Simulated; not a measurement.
# CeTl, PBE +U with spin-orbit coupling: a self-consistent calculation at fixed positions

Program: an electronic-structure code (development build), plane waves with its own PAW datasets. The cell is a known structure type with other elements put in, at an estimated volume. It was generated, and needn't be a real material.

## Input

Lengths are in Å, energies in eV and positions fractional. Keys for the starting density, mixing and convergence are left out.

```yaml
crystal:
  lattice:
    - [3.979002, 0.0, 0.0]
    - [0.0, 3.979002, 0.0]
    - [0.0, 0.0, 3.979002]
  atoms:
    - { symbol: Ce, position: [0.0, 0.0, 0.0] }
    - { symbol: Tl, position: [0.5, 0.5, 0.5] }
kpoints:
  mp_grid: { grid: [5, 5, 5], shift: [0.0, 0.0, 0.0] }
magnetization:
  noncollinear: true
  spin_orbit: true
scf:
  occupations: { method: fermi_dirac, width: 0.0138 }
hamiltonian:
  pseudopotentials: { kind: paw_fr }
  xc: pbe
  hubbard:
    projectors: all-electron-ortho-atomic
    sites: [{ species: Ce, l: f, u_eff: 2.86 }]
basis:
  ecutwfc: 420
```

## Result

- Free energy: -18060.8486 eV per cell, -9030.4243 eV per atom (its zero depends on the PAW datasets)
- Energy extrapolated to zero smearing: -18060.8443 eV per cell
- Valence electrons: 25
- k-points at the start of the run: 10
- Spin: spinor wavefunctions, with every site's spin moment under 0.01 μB

Electrons near each atom are the smooth valence density's integral over a sphere (radii in Å: Ce 1.40, Tl 1.40). The spheres may overlap, only waves up to 11 Å⁻¹ are summed, and the values aren't ionic charges.

| Atom | Electrons |
|---|---|
| Ce 1 | 9.25 |
| Tl 2 | 11.37 |

Eigenvalues of the Hubbard occupation matrices (spin and orbital together):

- Ce 1 4f: 0.00 0.00 0.00 0.00 0.00 0.00 0.01 0.01 0.01 0.01 0.01 0.01 0.48 0.48

Long-wave Fourier components of the smooth valence density, as its integral over the cell times exp(-iG·r), in electrons:

| h k l | d, Å | Re | Im |
|---|---|---|---|
| 0 0 1 | 3.979 | -2.30 | 0.00 |
| 0 1 0 | 3.979 | -2.30 | 0.00 |
| 1 0 0 | 3.979 | -2.30 | 0.00 |
| 0 1 1 | 2.814 | 10.4 | 0.00 |
| 0 1 -1 | 2.814 | 10.4 | 0.00 |
| 1 0 1 | 2.814 | 10.4 | 0.00 |
| 1 0 -1 | 2.814 | 10.4 | 0.00 |
| 1 1 0 | 2.814 | 10.4 | 0.00 |
| 1 -1 0 | 2.814 | 10.4 | 0.00 |
| 1 1 1 | 2.297 | -2.15 | 0.00 |
| 1 1 -1 | 2.297 | -2.15 | 0.00 |
| 1 -1 1 | 2.297 | -2.15 | 0.00 |
| 1 -1 -1 | 2.297 | -2.15 | 0.00 |
| 0 0 2 | 1.990 | 5.26 | 0.00 |

A later search on this cell and these settings reached a state 455 meV per atom lower, so the state above isn't the ground state. An open f shell has many self-consistent states, and a run often ends in a higher one.
